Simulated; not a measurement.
# Rh2YB2, PBE: a self-consistent calculation at fixed positions

Program: an electronic-structure code (development build), plane waves with its own PAW datasets. The cell is a known structure type with other elements put in, then strained and with its atoms displaced. It was generated, and needn't be a real material.

## Input

Lengths are in Å, energies in eV and positions fractional. Keys for the starting density, mixing and convergence are left out.

```yaml
crystal:
  lattice:
    - [0.047749, 3.658163, 0.033392]
    - [3.586959, 0.047749, 0.02635]
    - [1.781854, 1.807966, -4.808574]
  atoms:
    - { symbol: Rh, position: [0.812018, 0.26703, 0.470676] }
    - { symbol: Rh, position: [0.237215, 0.797999, 0.494286] }
    - { symbol: "Y", position: [0.0313, 0.018772, 0.960934] }
    - { symbol: B, position: [0.346242, 0.366279, 0.2452] }
    - { symbol: B, position: [0.637294, 0.583174, 0.777372] }
kpoints:
  mp_grid: { grid: [5, 5, 4], shift: [0.0, 0.0, 0.0] }
magnetization:
  spin_polarized: false
scf:
  occupations: { method: fermi_dirac }
  lower_state_search: "off"
hamiltonian:
  pseudopotentials: { kind: paw }
  xc: pbe
basis:
  ecutwfc: 420
```

## Result

- Free energy: -16967.4285 eV per cell, -3393.4857 eV per atom (its zero depends on the PAW datasets)
- Energy extrapolated to zero smearing: -16967.3888 eV per cell
- Valence electrons: 51
- k-points at the start of the run: 51
- Spin: not polarised

Electrons near each atom are the smooth valence density's integral over a sphere (radii in Å: Rh 1.40, Y 1.40, B 1.15). The spheres may overlap, only waves up to 11 Å⁻¹ are summed, and the values aren't ionic charges.

| Atom | Electrons |
|---|---|
| Rh 1 | 17.02 |
| Rh 2 | 16.98 |
| Y 3 | 9.08 |
| B 4 | 3.21 |
| B 5 | 2.80 |

Long-wave Fourier components of the smooth valence density, as its integral over the cell times exp(-iG·r), in electrons:

| h k l | d, Å | Re | Im |
|---|---|---|---|
| 0 0 1 | 4.838 | -19.7 | -1.18 |
| 1 0 0 | 3.441 | 9.48 | -2.16 |
| 1 0 1 | 3.400 | -0.53 | 0.52 |
| 0 1 0 | 3.378 | 5.69 | -1.57 |
| 0 1 1 | 3.347 | -0.33 | 0.92 |
| 1 1 1 | 2.594 | -11.6 | 4.66 |
| 1 -1 0 | 2.527 | -11.0 | -1.40 |
| 1 0 -1 | 2.441 | -0.20 | -0.14 |
| 0 0 2 | 2.419 | 18.2 | 5.87 |
| 0 1 -1 | 2.415 | 4.24 | -1.05 |
| 1 0 2 | 2.397 | 5.96 | 1.16 |
| 0 1 2 | 2.381 | 8.81 | 1.47 |
| 1 1 0 | 2.309 | 18.5 | -6.83 |
| 1 1 2 | 2.264 | 19.6 | -1.61 |

This state isn't known to be the ground state.
